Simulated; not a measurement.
# Re2PdAuSn2, PBE: a self-consistent calculation at fixed positions

Program: an electronic-structure code (development build), plane waves with its own PAW datasets. The cell is a crystal's, with a point defect. It was generated, and needn't be a real material.

## Input

Lengths are in Å, energies in eV and positions fractional. Keys for the starting density, mixing and convergence are left out.

```yaml
crystal:
  lattice:
    - [2.251503, 4.147243, -0.06577]
    - [-2.254717, 4.149098, 0.068862]
    - [-0.174012, 0.002307, 6.29395]
  atoms:
    - { symbol: Re, position: [0.056641, 0.990945, 0.985512], spin: 2, spin_axis: [-0.02764, 0.00037, 0.99962] }
    - { symbol: Re, position: [0.955785, 0.996096, 0.503224], spin: -2, spin_axis: [-0.02764, 0.00037, 0.99962] }
    - { symbol: Pd, position: [0.338369, 0.312387, 0.234339], spin: 1, spin_axis: [-0.02764, 0.00037, 0.99962] }
    - { symbol: Au, position: [0.675134, 0.720239, 0.772562] }
    - { symbol: Sn, position: [0.685581, 0.651712, 0.245383] }
    - { symbol: Sn, position: [0.327202, 0.408019, 0.733834] }
kpoints:
  mp_grid: { grid: [5, 5, 3], shift: [0.5, 0.5, 0.5] }
magnetization:
  noncollinear: true
  spin_orbit: false
scf:
  occupations: { method: fermi_dirac }
hamiltonian:
  pseudopotentials: { kind: paw }
  xc: pbe
basis:
  ecutwfc: 420
```

## Result

- Free energy: -53902.4130 eV per cell, -8983.7355 eV per atom (its zero depends on the PAW datasets)
- Energy extrapolated to zero smearing: -53902.2961 eV per cell
- Valence electrons: 95
- k-points at the start of the run: 38
- Spin: spinor wavefunctions
- Total spin moment of the cell: about (0.0, 0.0, 0.9) μB

Electrons near each atom are the smooth valence density's integral over a sphere (radii in Å: Re 1.40, Pd 1.40, Au 1.40, Sn 1.40). The spheres may overlap, only waves up to 11 Å⁻¹ are summed, and the values aren't ionic charges. The spin moments are the program's own, under a smooth weight round each atom that overlaps its neighbours', so an atom can show some of a neighbour's spin and they needn't add up to the total.

| Atom | Electrons | Spin moment (x, y, z), μB |
|---|---|---|
| Re 1 | 13.28 | -0.01, 0.00, 0.32 |
| Re 2 | 13.31 | -0.01, 0.00, 0.27 |
| Pd 3 | 17.32 | 0.00, 0.00, 0.03 |
| Au 4 | 17.98 | 0.00, 0.00, 0.01 |
| Sn 5 | 12.30 | 0.00, 0.00, 0.00 |
| Sn 6 | 12.39 | 0.00, 0.00, 0.00 |

Long-wave Fourier components of the smooth valence density, as its integral over the cell times exp(-iG·r), in electrons:

| h k l | d, Å | Re | Im |
|---|---|---|---|
| 0 0 1 | 6.286 | 3.04 | 1.95 |
| 1 1 0 | 4.148 | -5.55 | 4.14 |
| 0 1 0 | 3.957 | -1.17 | 4.69 |
| 1 0 0 | 3.955 | -2.50 | 0.41 |
| 1 1 1 | 3.463 | -0.53 | -4.70 |
| 1 1 -1 | 3.461 | -4.03 | -9.06 |
| 0 1 1 | 3.429 | -12.5 | 2.90 |
| 1 0 -1 | 3.426 | 4.36 | -5.50 |
| 0 1 -1 | 3.275 | 11.6 | 0.40 |
| 1 0 1 | 3.274 | -7.08 | -2.83 |
| 0 0 2 | 3.143 | -23.2 | 0.02 |
| 0 1 2 | 2.525 | 23.2 | 0.97 |
| 1 0 -2 | 2.523 | 32.1 | -2.39 |
| 1 1 2 | 2.506 | 34.3 | -2.73 |

This state isn't known to be the ground state.
